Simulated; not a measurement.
# ZrAg4As2, r2SCAN: a self-consistent calculation at fixed positions

Program: an electronic-structure code (development build), plane waves with its own PAW datasets. The cell is a known structure type with other elements put in, at an estimated volume. It was generated, and needn't be a real material.

## Input

Lengths are in Å, energies in eV and positions fractional. Keys for the starting density, mixing and convergence are left out.

```yaml
crystal:
  lattice:
    - [2.210025, 3.827869, 0.0]
    - [-2.210025, 3.827869, 0.0]
    - [0.0, -2.551913, 7.700323]
  atoms:
    - { symbol: Zr, position: [0.0, 0.0, 0.0] }
    - { symbol: Ag, position: [0.14196, 0.14196, 0.42588] }
    - { symbol: Ag, position: [0.85804, 0.85804, 0.57412] }
    - { symbol: Ag, position: [0.43411, 0.43411, 0.30233] }
    - { symbol: Ag, position: [0.56589, 0.56589, 0.69767] }
    - { symbol: As, position: [0.25634, 0.25634, 0.76902] }
    - { symbol: As, position: [0.74366, 0.74366, 0.23098] }
kpoints:
  mp_grid: { grid: [5, 5, 3], shift: [0.0, 0.0, 0.0] }
magnetization:
  spin_polarized: false
scf:
  occupations: { method: fermi_dirac }
  lower_state_search: "off"
hamiltonian:
  pseudopotentials: { kind: paw }
  xc: r2scan
basis:
  ecutwfc: 500
```

## Result

- Free energy: -44339.9359 eV per cell, -6334.2766 eV per atom (its zero depends on the PAW datasets)
- Energy extrapolated to zero smearing: -44339.8943 eV per cell
- Valence electrons: 118
- k-points at the start of the run: 24
- Spin: not polarised

Electrons near each atom are the smooth valence density's integral over a sphere (radii in Å: Zr 1.40, Ag 1.40, As 1.40). The spheres may overlap, only waves up to 11 Å⁻¹ are summed, and the values aren't ionic charges.

| Atom | Electrons |
|---|---|
| Zr 1 | 9.71 |
| Ag 2 | 18.23 |
| Ag 3 | 18.23 |
| Ag 4 | 18.26 |
| Ag 5 | 18.26 |
| As 6 | 14.19 |
| As 7 | 14.19 |

Long-wave Fourier components of the smooth valence density, as its integral over the cell times exp(-iG·r), in electrons:

| h k l | d, Å | Re | Im |
|---|---|---|---|
| 0 0 1 | 7.700 | -29.3 | 0.00 |
| 0 0 2 | 3.850 | -20.7 | 0.00 |
| 1 0 0 | 3.776 | -1.98 | 0.00 |
| 1 1 -1 | 3.776 | -1.98 | 0.00 |
| 0 1 0 | 3.776 | -1.98 | 0.00 |
| 1 0 -1 | 3.634 | -2.14 | 0.00 |
| 0 1 -1 | 3.634 | -2.14 | 0.00 |
| 1 1 0 | 3.634 | -2.14 | 0.00 |
| 1 0 1 | 3.191 | 0.61 | 0.00 |
| 0 1 1 | 3.191 | 0.61 | 0.00 |
| 1 1 -2 | 3.191 | 0.61 | 0.00 |
| 1 0 -2 | 2.948 | 7.39 | 0.00 |
| 0 1 -2 | 2.948 | 7.39 | 0.00 |
| 1 1 1 | 2.948 | 7.39 | 0.00 |

This state isn't known to be the ground state.
